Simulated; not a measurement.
# Sr2Se3S2O2, PBE: a self-consistent calculation at fixed positions

Program: an electronic-structure code (development build), plane waves with its own PAW datasets. The cell is a known structure type with other elements put in, then strained and with its atoms displaced. It was generated, and needn't be a real material.

## Input

Lengths are in Å, energies in eV and positions fractional. Keys for the starting density, mixing and convergence are left out.

```yaml
crystal:
  lattice:
    - [-0.0295, 4.360958, -0.023119]
    - [4.389192, -0.0295, 0.000363]
    - [2.179002, 2.219449, -10.031303]
  atoms:
    - { symbol: Sr, position: [0.618892, 0.578786, 0.804266] }
    - { symbol: Sr, position: [0.402237, 0.402572, 0.188376] }
    - { symbol: Se, position: [0.009049, 0.993011, 0.989853] }
    - { symbol: S, position: [0.168148, 0.172918, 0.645121] }
    - { symbol: S, position: [0.810825, 0.844454, 0.327466] }
    - { symbol: Se, position: [0.253526, 0.712251, 0.496592] }
    - { symbol: Se, position: [0.734591, 0.261425, 0.482855] }
    - { symbol: O, position: [0.9714, 0.45595, 0.995052] }
    - { symbol: O, position: [0.542726, 0.987618, 0.990089] }
kpoints:
  mp_grid: { grid: [4, 4, 2], shift: [0.0, 0.0, 0.0] }
magnetization:
  spin_polarized: false
scf:
  occupations: { method: fermi_dirac }
  lower_state_search: "off"
hamiltonian:
  pseudopotentials: { kind: paw }
  xc: pbe
basis:
  ecutwfc: 420
```

## Result

- Free energy: -26434.8509 eV per cell, -2937.2057 eV per atom (its zero depends on the PAW datasets)
- Energy extrapolated to zero smearing: -26434.7184 eV per cell
- Valence electrons: 92
- k-points at the start of the run: 20
- Spin: not polarised

Electrons near each atom are the smooth valence density's integral over a sphere (radii in Å: Sr 1.40, Se 1.40, S 1.32, O 0.95). The spheres may overlap, only waves up to 11 Å⁻¹ are summed, and the values aren't ionic charges.

| Atom | Electrons |
|---|---|
| Sr 1 | 7.93 |
| Sr 2 | 7.93 |
| Se 3 | 14.89 |
| S 4 | 5.18 |
| S 5 | 5.17 |
| Se 6 | 14.79 |
| Se 7 | 14.78 |
| O 8 | 5.53 |
| O 9 | 5.54 |

Long-wave Fourier components of the smooth valence density, as its integral over the cell times exp(-iG·r), in electrons:

| h k l | d, Å | Re | Im |
|---|---|---|---|
| 0 0 1 | 10.020 | -3.14 | -0.85 |
| 0 0 2 | 5.010 | 37.1 | 5.12 |
| 0 1 0 | 4.287 | 2.39 | -1.66 |
| 0 1 1 | 4.287 | 9.38 | 0.25 |
| 1 0 1 | 4.270 | 8.67 | 3.63 |
| 1 0 0 | 4.251 | 5.03 | 2.48 |
| 1 0 2 | 3.669 | 3.46 | 0.48 |
| 0 1 -1 | 3.668 | 12.2 | -0.23 |
| 0 1 2 | 3.668 | 6.66 | 0.61 |
| 1 0 -1 | 3.634 | 9.09 | 0.69 |
| 0 0 3 | 3.340 | -5.18 | 0.05 |
| 1 -1 0 | 3.114 | -4.57 | 1.30 |
| 1 1 1 | 3.073 | -4.29 | -4.41 |
| 1 -1 1 | 2.981 | 24.8 | 0.54 |

This state isn't known to be the ground state.
